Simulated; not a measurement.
# Pd3Tm, PBE: a self-consistent calculation at fixed positions

Program: an electronic-structure code (development build), plane waves with its own PAW datasets. The cell is a known structure type with other elements put in, at an estimated volume. It was generated, and needn't be a real material.

## Input

Lengths are in Å, energies in eV and positions fractional. Keys for the starting density, mixing and convergence are left out.

```yaml
crystal:
  lattice:
    - [4.028084, 0.0, 0.0]
    - [0.0, 4.028084, 0.0]
    - [0.0, 0.0, 4.028084]
  atoms:
    - { symbol: Pd, position: [0.0, 0.5, 0.5] }
    - { symbol: Pd, position: [0.5, 0.0, 0.5] }
    - { symbol: Pd, position: [0.5, 0.5, 0.0] }
    - { symbol: Tm, position: [0.0, 0.0, 0.0] }
kpoints:
  mp_grid: { grid: [5, 5, 5], shift: [0.0, 0.0, 0.0] }
magnetization:
  spin_polarized: false
scf:
  occupations: { method: cold, width: 0.1891 }
  lower_state_search: "off"
hamiltonian:
  pseudopotentials: { kind: paw }
  xc: pbe
basis:
  ecutwfc: 420
```

## Result

- Free energy: -33832.0628 eV per cell, -8458.0157 eV per atom (its zero depends on the PAW datasets)
- Energy extrapolated to zero smearing: -33832.0890 eV per cell
- Valence electrons: 77
- k-points at the start of the run: 10
- Spin: not polarised

Electrons near each atom are the smooth valence density's integral over a sphere (radii in Å: Pd 1.40, Tm 1.40). The spheres may overlap, only waves up to 11 Å⁻¹ are summed, and the values aren't ionic charges.

| Atom | Electrons |
|---|---|
| Pd 1 | 17.38 |
| Pd 2 | 17.38 |
| Pd 3 | 17.38 |
| Tm 4 | 21.07 |

Long-wave Fourier components of the smooth valence density, as its integral over the cell times exp(-iG·r), in electrons:

| h k l | d, Å | Re | Im |
|---|---|---|---|
| 0 0 1 | 4.028 | 4.15 | 0.00 |
| 0 1 0 | 4.028 | 4.15 | 0.00 |
| 1 0 0 | 4.028 | 4.15 | 0.00 |
| 0 1 1 | 2.848 | 4.10 | 0.00 |
| 0 1 -1 | 2.848 | 4.10 | 0.00 |
| 1 0 1 | 2.848 | 4.10 | 0.00 |
| 1 0 -1 | 2.848 | 4.10 | 0.00 |
| 1 1 0 | 2.848 | 4.10 | 0.00 |
| 1 -1 0 | 2.848 | 4.10 | 0.00 |
| 1 1 1 | 2.326 | 40.4 | 0.00 |
| 1 1 -1 | 2.326 | 40.4 | 0.00 |
| 1 -1 1 | 2.326 | 40.4 | 0.00 |
| 1 -1 -1 | 2.326 | 40.4 | 0.00 |
| 0 0 2 | 2.014 | 34.1 | 0.00 |

This state isn't known to be the ground state.
